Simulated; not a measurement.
# K3RbPb2Cd2, a composed functional: a self-consistent calculation at fixed positions

Program: an electronic-structure code (development build), plane waves with its own PAW datasets. The cell is a crystal's, with a point defect. It was generated, and needn't be a real material.

## Input

Lengths are in Å, energies in eV and positions fractional. Keys for the starting density, mixing and convergence are left out.

```yaml
crystal:
  lattice:
    - [-6.261315, 0.059152, -0.000178]
    - [0.039546, -4.198811, 5.454201]
    - [-0.039244, 4.047847, 5.335663]
  atoms:
    - { symbol: K, position: [0.759525, 0.33931, 0.996396] }
    - { symbol: Rb, position: [0.23397, 0.020272, 0.319347] }
    - { symbol: K, position: [0.735507, 0.980059, 0.667121] }
    - { symbol: K, position: [0.249707, 0.684545, 0.958235] }
    - { symbol: Pb, position: [0.750272, 0.781749, 0.232365] }
    - { symbol: Pb, position: [0.249449, 0.234103, 0.786592] }
    - { symbol: Cd, position: [0.006861, 0.469845, 0.494151] }
    - { symbol: Cd, position: [0.495699, 0.480518, 0.49746] }
kpoints:
  mp_grid: { grid: [3, 3, 3], shift: [0.5, 0.5, 0.0] }
magnetization:
  spin_polarized: false
scf:
  occupations: { method: methfessel_paxton, width: 0.1845 }
  lower_state_search: "off"
hamiltonian:
  pseudopotentials: { kind: paw }
  xc: { exchange: { pbe: 0.19, slater: 0.81 }, correlation: lda }
basis:
  ecutwfc: 420
```

## Result

- Free energy: -47387.9667 eV per cell, -5923.4958 eV per atom (its zero depends on the PAW datasets)
- Energy extrapolated to zero smearing: -47387.9683 eV per cell
- Valence electrons: 104
- k-points at the start of the run: 14
- Spin: not polarised

Electrons near each atom are the smooth valence density's integral over a sphere (radii in Å: K 1.40, Rb 1.40, Pb 1.40, Cd 1.40). The spheres may overlap, only waves up to 11 Å⁻¹ are summed, and the values aren't ionic charges.

| Atom | Electrons |
|---|---|
| K 1 | 7.84 |
| Rb 2 | 7.48 |
| K 3 | 7.84 |
| K 4 | 7.84 |
| Pb 5 | 12.15 |
| Pb 6 | 12.24 |
| Cd 7 | 18.80 |
| Cd 8 | 18.82 |

Long-wave Fourier components of the smooth valence density, as its integral over the cell times exp(-iG·r), in electrons:

| h k l | d, Å | Re | Im |
|---|---|---|---|
| 0 1 0 | 6.641 | -24.6 | -5.27 |
| 0 0 1 | 6.462 | -24.1 | 0.92 |
| 1 0 0 | 6.261 | 0.56 | -0.94 |
| 0 1 1 | 5.393 | 41.0 | 3.32 |
| 1 -1 0 | 4.590 | 11.0 | 3.42 |
| 1 0 1 | 4.531 | 11.5 | -2.00 |
| 1 1 0 | 4.521 | -10.9 | 0.23 |
| 1 0 -1 | 4.463 | -10.4 | 0.78 |
| 0 1 -1 | 4.122 | 4.13 | 4.51 |
| 1 1 1 | 4.087 | -0.02 | -1.01 |
| 1 -1 -1 | 4.085 | -0.70 | -1.22 |
| 1 -1 1 | 3.473 | -15.2 | -5.36 |
| 1 1 -1 | 3.413 | 14.5 | -2.65 |
| 0 2 1 | 3.330 | -36.7 | -9.46 |

This state isn't known to be the ground state.
